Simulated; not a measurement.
# SbMn2Na2O6, a composed functional: a self-consistent calculation at fixed positions

Program: an electronic-structure code (development build), plane waves with its own PAW datasets. The cell is a crystal's, with a point defect. It was generated, and needn't be a real material.

## Input

Lengths are in Å, energies in eV and positions fractional. Keys for the starting density, mixing and convergence are left out.

```yaml
crystal:
  lattice:
    - [2.831076, 4.830484, 0.043452]
    - [2.73909, -4.777238, -0.029666]
    - [1.871519, -0.023614, -5.309645]
  atoms:
    - { symbol: Sb, position: [0.996996, 0.990053, 0.998187] }
    - { symbol: Mn, position: [0.66661, 0.332409, 0.997144] }
    - { symbol: Mn, position: [0.334523, 0.664055, 0.000266] }
    - { symbol: Na, position: [0.495196, 0.503395, 0.507413] }
    - { symbol: Na, position: [0.168546, 0.828347, 0.501346] }
    - { symbol: O, position: [0.632986, 0.942829, 0.204335] }
    - { symbol: O, position: [0.068237, 0.376885, 0.784136] }
    - { symbol: O, position: [0.3732, 0.058993, 0.796619] }
    - { symbol: O, position: [0.944835, 0.641304, 0.212291] }
    - { symbol: O, position: [0.753564, 0.753985, 0.806575] }
    - { symbol: O, position: [0.253196, 0.242517, 0.195694] }
kpoints:
  mp_grid: { grid: [4, 4, 4], shift: [0.5, 0.5, 0.0] }
magnetization:
  spin_polarized: false
scf:
  occupations: { method: fermi_dirac, width: 0.0663 }
  lower_state_search: "off"
hamiltonian:
  pseudopotentials: { kind: paw }
  xc: { exchange: r2scan, correlation: pbe }
basis:
  ecutwfc: 500
```

## Result

- Free energy: -20693.4031 eV per cell, -1881.2185 eV per atom (its zero depends on the PAW datasets)
- Energy extrapolated to zero smearing: -20693.2750 eV per cell
- Valence electrons: 99
- k-points at the start of the run: 32
- Spin: not polarised

Electrons near each atom are the smooth valence density's integral over a sphere (radii in Å: Sb 1.40, Mn 1.40, Na 1.40, O 0.95). The spheres may overlap, only waves up to 11 Å⁻¹ are summed, and the values aren't ionic charges.

| Atom | Electrons |
|---|---|
| Sb 1 | 13.77 |
| Mn 2 | 14.15 |
| Mn 3 | 14.14 |
| Na 4 | 8.38 |
| Na 5 | 8.41 |
| O 6 | 5.68 |
| O 7 | 5.67 |
| O 8 | 5.70 |
| O 9 | 5.73 |
| O 10 | 5.72 |
| O 11 | 5.68 |

Long-wave Fourier components of the smooth valence density, as its integral over the cell times exp(-iG·r), in electrons:

| h k l | d, Å | Re | Im |
|---|---|---|---|
| 0 0 1 | 5.314 | 31.5 | 0.76 |
| 1 -1 0 | 4.803 | 5.63 | -6.75 |
| 1 0 0 | 4.657 | -2.47 | -6.90 |
| 0 1 0 | 4.567 | -2.08 | 7.76 |
| 1 0 1 | 4.135 | 3.71 | 6.58 |
| 0 1 1 | 4.113 | 5.24 | -6.78 |
| 1 -1 -1 | 3.591 | -2.57 | 5.08 |
| 1 -1 1 | 3.536 | -3.37 | 5.09 |
| 1 0 -1 | 3.092 | 0.81 | 6.61 |
| 0 1 -1 | 3.049 | 1.75 | -4.60 |
| 2 -1 0 | 2.763 | 11.3 | -0.63 |
| 1 1 1 | 2.743 | 14.7 | 1.08 |
| 1 -2 0 | 2.707 | 11.0 | -1.66 |
| 0 1 2 | 2.662 | -7.30 | 6.42 |

This state isn't known to be the ground state.
